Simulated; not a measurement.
# WIn, a composed functional: a self-consistent calculation at fixed positions

Program: an electronic-structure code (development build), plane waves with its own PAW datasets. The cell is a known structure type with other elements put in, at an estimated volume. It was generated, and needn't be a real material.

## Input

Lengths are in Å, energies in eV and positions fractional. Keys for the starting density, mixing and convergence are left out.

```yaml
crystal:
  lattice:
    - [1.66891015, 2.89063041, 0.0]
    - [-1.66891015, 2.89063041, 0.0]
    - [0.0, -1.92708694, 4.06586756]
  atoms:
    - { symbol: W, position: [0.0, 0.0, 0.0] }
    - { symbol: In, position: [0.5, 0.5, 0.5] }
kpoints:
  mp_grid: { grid: [6, 6, 5], shift: [0.5, 0.5, 0.0] }
magnetization:
  spin_polarized: false
scf:
  occupations: { method: fermi_dirac, width: 0.0376 }
  lower_state_search: "off"
hamiltonian:
  pseudopotentials: { kind: paw }
  xc: { exchange: { pbe: 0.23, rpw86: 0.77 }, correlation: pbe }
basis:
  ecutwfc: 420
```

## Result

- Free energy: -16073.8893 eV per cell, -8036.9446 eV per atom (its zero depends on the PAW datasets)
- Energy extrapolated to zero smearing: -16073.8839 eV per cell
- Valence electrons: 27
- k-points at the start of the run: 54
- Spin: not polarised

Electrons near each atom are the smooth valence density's integral over a sphere (radii in Å: W 1.40, In 1.40). The spheres may overlap, only waves up to 11 Å⁻¹ are summed, and the values aren't ionic charges.

| Atom | Electrons |
|---|---|
| W 1 | 12.23 |
| In 2 | 11.81 |

Long-wave Fourier components of the smooth valence density, as its integral over the cell times exp(-iG·r), in electrons:

| h k l | d, Å | Re | Im |
|---|---|---|---|
| 0 0 1 | 4.066 | 0.24 | 0.00 |
| 1 1 -1 | 2.813 | -0.41 | 0.00 |
| 0 1 0 | 2.813 | -0.40 | 0.00 |
| 1 0 0 | 2.813 | -0.40 | 0.00 |
| 1 1 0 | 2.612 | 12.7 | 0.00 |
| 0 1 -1 | 2.612 | 12.7 | 0.00 |
| 1 0 -1 | 2.612 | 12.7 | 0.00 |
| 0 1 1 | 2.098 | 9.28 | 0.00 |
| 1 0 1 | 2.098 | 9.28 | 0.00 |
| 1 1 -2 | 2.098 | 9.28 | 0.00 |
| 0 0 2 | 2.033 | 8.75 | 0.00 |
| 0 1 -2 | 1.864 | -0.87 | 0.00 |
| 1 0 -2 | 1.864 | -0.87 | 0.00 |
| 1 1 1 | 1.864 | -0.88 | 0.00 |

This state isn't known to be the ground state.
